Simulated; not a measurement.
# Te2Cu3O6Br2, PBE: a self-consistent calculation at fixed positions

Program: an electronic-structure code (development build), plane waves with its own PAW datasets. The cell is strained, with displaced atoms. It was generated, and needn't be a real material.

## Input

Lengths are in Å, energies in eV and positions fractional. Keys for the starting density, mixing and convergence are left out.

```yaml
crystal:
  lattice:
    - [-8.264779, -0.022925, -0.003999]
    - [-1.410166, -3.153001, 4.492595]
    - [-1.392614, 3.120956, 4.475468]
  atoms:
    - { symbol: Te, position: [0.761352, 0.659222, 0.659532] }
    - { symbol: Te, position: [0.231683, 0.35005, 0.329801] }
    - { symbol: Cu, position: [0.632556, 0.090554, 0.077765] }
    - { symbol: Cu, position: [0.356537, 0.91772, 0.913954] }
    - { symbol: O, position: [0.630844, 0.389495, 0.786627] }
    - { symbol: O, position: [0.372214, 0.229886, 0.610202] }
    - { symbol: O, position: [0.361214, 0.611567, 0.216061] }
    - { symbol: O, position: [0.630697, 0.785784, 0.387264] }
    - { symbol: Cu, position: [0.495361, 0.497122, 0.520198] }
    - { symbol: O, position: [0.376504, 0.140159, 0.124385] }
    - { symbol: O, position: [0.631929, 0.854891, 0.852075] }
    - { symbol: Br, position: [0.864637, 0.21905, 0.209329] }
    - { symbol: Br, position: [0.135533, 0.784347, 0.787973] }
kpoints:
  mp_grid: { grid: [3, 4, 4], shift: [0.5, 0.0, 0.0] }
magnetization:
  spin_polarized: false
scf:
  occupations: { method: cold, width: 0.0122 }
  lower_state_search: "off"
hamiltonian:
  pseudopotentials: { kind: paw }
  xc: pbe
basis:
  ecutwfc: 420
```

## Result

- Free energy: -42799.9080 eV per cell, -3292.3006 eV per atom (its zero depends on the PAW datasets)
- Energy extrapolated to zero smearing: -42799.9081 eV per cell
- Valence electrons: 139
- k-points at the start of the run: 26
- Spin: not polarised

Electrons near each atom are the smooth valence density's integral over a sphere (radii in Å: Te 1.40, Cu 1.40, O 0.95, Br 1.40). The spheres may overlap, only waves up to 11 Å⁻¹ are summed, and the values aren't ionic charges.

| Atom | Electrons |
|---|---|
| Te 1 | 14.79 |
| Te 2 | 14.46 |
| Cu 3 | 18.92 |
| Cu 4 | 18.80 |
| O 5 | 5.78 |
| O 6 | 5.69 |
| O 7 | 5.74 |
| O 8 | 5.73 |
| Cu 9 | 18.94 |
| O 10 | 5.65 |
| O 11 | 5.74 |
| Br 12 | 6.03 |
| Br 13 | 6.05 |

Long-wave Fourier components of the smooth valence density, as its integral over the cell times exp(-iG·r), in electrons:

| h k l | d, Å | Re | Im |
|---|---|---|---|
| 1 0 0 | 7.890 | -54.3 | -1.15 |
| 0 1 0 | 5.154 | 0.38 | -0.62 |
| 0 0 1 | 5.128 | 3.64 | 2.96 |
| 1 1 0 | 4.707 | -10.5 | 1.64 |
| 1 0 1 | 4.671 | -12.3 | -3.84 |
| 1 1 1 | 4.520 | 13.7 | 1.73 |
| 0 1 1 | 4.485 | 22.2 | -2.26 |
| 1 -1 0 | 4.007 | 5.47 | -0.63 |
| 1 0 -1 | 4.004 | 6.54 | 2.17 |
| 2 0 0 | 3.945 | -14.4 | -0.41 |
| 2 1 1 | 3.529 | -5.36 | -1.68 |
| 1 -1 -1 | 3.479 | -81.7 | -5.05 |
| 2 1 0 | 3.435 | -8.74 | -3.15 |
| 2 0 1 | 3.415 | -10.6 | 0.37 |

This state isn't known to be the ground state.
